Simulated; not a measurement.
# P2Ir2Sr, r2SCAN0: a self-consistent calculation at fixed positions

Program: an electronic-structure code (development build), plane waves with its own PAW datasets. The cell is a known structure type with other elements put in, at an estimated volume. It was generated, and needn't be a real material.

## Input

Lengths are in Å, energies in eV and positions fractional. Keys for the starting density, mixing and convergence are left out.

```yaml
crystal:
  lattice:
    - [0.0, 3.8318166, 0.0]
    - [3.8318166, 0.0, 0.0]
    - [1.91590781, 1.91590781, -6.10410486]
  atoms:
    - { symbol: P, position: [0.3523, 0.3523, 0.2954], spin: 0.0 }
    - { symbol: P, position: [0.6477, 0.6477, 0.7046], spin: 0.0 }
    - { symbol: Ir, position: [0.75, 0.25, 0.5], spin: 1.0 }
    - { symbol: Ir, position: [0.25, 0.75, 0.5], spin: 1.0 }
    - { symbol: Sr, position: [0.0, 0.0, 0.0], spin: 0.0 }
kpoints:
  mp_grid: { grid: [3, 3, 2], shift: [0, 0, 0] }
magnetization:
  spin_polarized: true
scf:
  occupations: { method: fermi_dirac }
hamiltonian:
  pseudopotentials: { kind: paw }
  xc: r2scan0
basis:
  ecutwfc: 500
```

## Result

The hybrid ran on the mesh above. Its free energy and density were then corrected to a 5×5×3 mesh, by adding the change that an r2SCAN run showed between the two meshes.

- Free energy: -28967.2767 eV per cell, -5793.4553 eV per atom (its zero depends on the PAW datasets)
- Valence electrons: 54
- k-points at the start of the run: 8
- Spin: collinear
- Total spin moment of the cell: about -0.1 μB

Electrons near each atom are the smooth valence density's integral over a sphere (radii in Å: P 1.39, Ir 1.40, Sr 1.40). The spheres may overlap, only waves up to 11 Å⁻¹ are summed, and the values aren't ionic charges. The spin moments are the program's own, from other spheres that don't overlap.

| Atom | Electrons | Spin moment, μB |
|---|---|---|
| P 1 | 5.47 | 0.00 |
| P 2 | 5.47 | 0.00 |
| Ir 3 | 16.66 | -0.01 |
| Ir 4 | 16.66 | -0.01 |
| Sr 5 | 8.03 | -0.02 |

Long-wave Fourier components of the smooth valence density, as the integral over the cell of the density times exp(-iG·r), in electrons:

| h k l | d, Å | Re | Im |
|---|---|---|---|
| 0 0 1 | 6.104 | -23.9 | 0.00 |
| 0 1 0 | 3.656 | 2.59 | 0.00 |
| 0 1 1 | 3.656 | 2.59 | 0.00 |
| 1 0 0 | 3.656 | 2.59 | 0.00 |
| 1 0 1 | 3.656 | 2.59 | 0.00 |
| 0 0 2 | 3.052 | 21.7 | 0.00 |
| 0 1 -1 | 2.790 | 6.86 | 0.00 |
| 1 0 2 | 2.790 | 6.87 | 0.00 |
| 0 1 2 | 2.790 | 6.87 | 0.00 |
| 1 0 -1 | 2.790 | 6.86 | 0.00 |
| 1 1 1 | 2.709 | -11.2 | 0.00 |
| 1 -1 0 | 2.709 | -11.1 | 0.00 |
| 1 1 0 | 2.477 | 19.1 | 0.00 |
| 1 1 2 | 2.477 | 19.1 | 0.00 |

A later search on this cell and these settings reached a state 1.5 meV per atom lower, so the state above isn't the ground state. The atoms' spin moments are those before the correction to the finer mesh.
